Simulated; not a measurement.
# O6C2Sc2, HSE06: a self-consistent calculation at fixed positions

Program: an electronic-structure code (development build), plane waves with its own PAW datasets. The cell is a known structure type with other elements put in, at an estimated volume. It was generated, and needn't be a real material.

## Input

Lengths are in Å, energies in eV and positions fractional. Keys for the starting density, mixing and convergence are left out.

```yaml
crystal:
  lattice:
    - [4.73873, 0.0, 0.0]
    - [-2.369365, 4.103862, 0.0]
    - [-2.369365, 1.367954, 5.077397]
  atoms:
    - { symbol: O, position: [0.96038, 0.75, 0.75] }
    - { symbol: O, position: [0.25, 0.46038, 0.75] }
    - { symbol: O, position: [0.53962, 0.03962, 0.75] }
    - { symbol: O, position: [0.03962, 0.25, 0.25] }
    - { symbol: O, position: [0.75, 0.53962, 0.25] }
    - { symbol: O, position: [0.46038, 0.96038, 0.25] }
    - { symbol: C, position: [0.25, 0.75, 0.75] }
    - { symbol: C, position: [0.75, 0.25, 0.25] }
    - { symbol: Sc, position: [0.0, 0.0, 0.0] }
    - { symbol: Sc, position: [0.5, 0.5, 0.5] }
kpoints:
  mp_grid: { grid: [3, 3, 2], shift: [0, 0, 0] }
magnetization:
  spin_polarized: false
scf:
  occupations: { method: fermi_dirac }
hamiltonian:
  pseudopotentials: { kind: paw }
  xc: hse06
basis:
  ecutwfc: 420
```

## Result

The hybrid ran on the mesh above. Its free energy and density were then corrected to a 5×5×4 mesh, by adding the change that a PBE run showed between the two meshes.

- Free energy: -8181.1220 eV per cell, -818.1122 eV per atom (its zero depends on the PAW datasets)
- Valence electrons: 66
- k-points at the start of the run: 8
- Spin: not polarised

Electrons near each atom are the smooth valence density's integral over a sphere (radii in Å: O 0.95, C 1.06, Sc 1.40). The spheres may overlap, only waves up to 11 Å⁻¹ are summed, and the values aren't ionic charges.

| Atom | Electrons |
|---|---|
| O 1 | 5.95 |
| O 2 | 5.95 |
| O 3 | 5.95 |
| O 4 | 5.95 |
| O 5 | 5.95 |
| O 6 | 5.95 |
| C 7 | 5.14 |
| C 8 | 5.14 |
| Sc 9 | 9.91 |
| Sc 10 | 9.91 |

Long-wave Fourier components of the smooth valence density, as its integral over the cell times exp(-iG·r), in electrons:

| h k l | d, Å | Re | Im |
|---|---|---|---|
| 1 0 -1 | 3.613 | 4.41 | 0.00 |
| 0 1 1 | 3.613 | 4.41 | 0.00 |
| 1 -1 0 | 3.613 | 4.41 | 0.00 |
| 0 1 -1 | 2.791 | 19.7 | 0.00 |
| 1 -1 -2 | 2.791 | 19.7 | 0.00 |
| 1 0 1 | 2.791 | 19.7 | 0.00 |
| 0 0 2 | 2.539 | -16.0 | 0.00 |
| 1 1 0 | 2.369 | 2.88 | 0.00 |
| 1 -2 -1 | 2.369 | 2.88 | 0.00 |
| 2 -1 -1 | 2.369 | 2.88 | 0.00 |
| 1 1 -1 | 2.147 | 16.3 | 0.00 |
| 1 -2 0 | 2.147 | -16.3 | 0.00 |
| 1 -2 -2 | 2.147 | 16.3 | 0.00 |
| 2 -1 -2 | 2.147 | -16.3 | 0.00 |

This state isn't known to be the ground state.
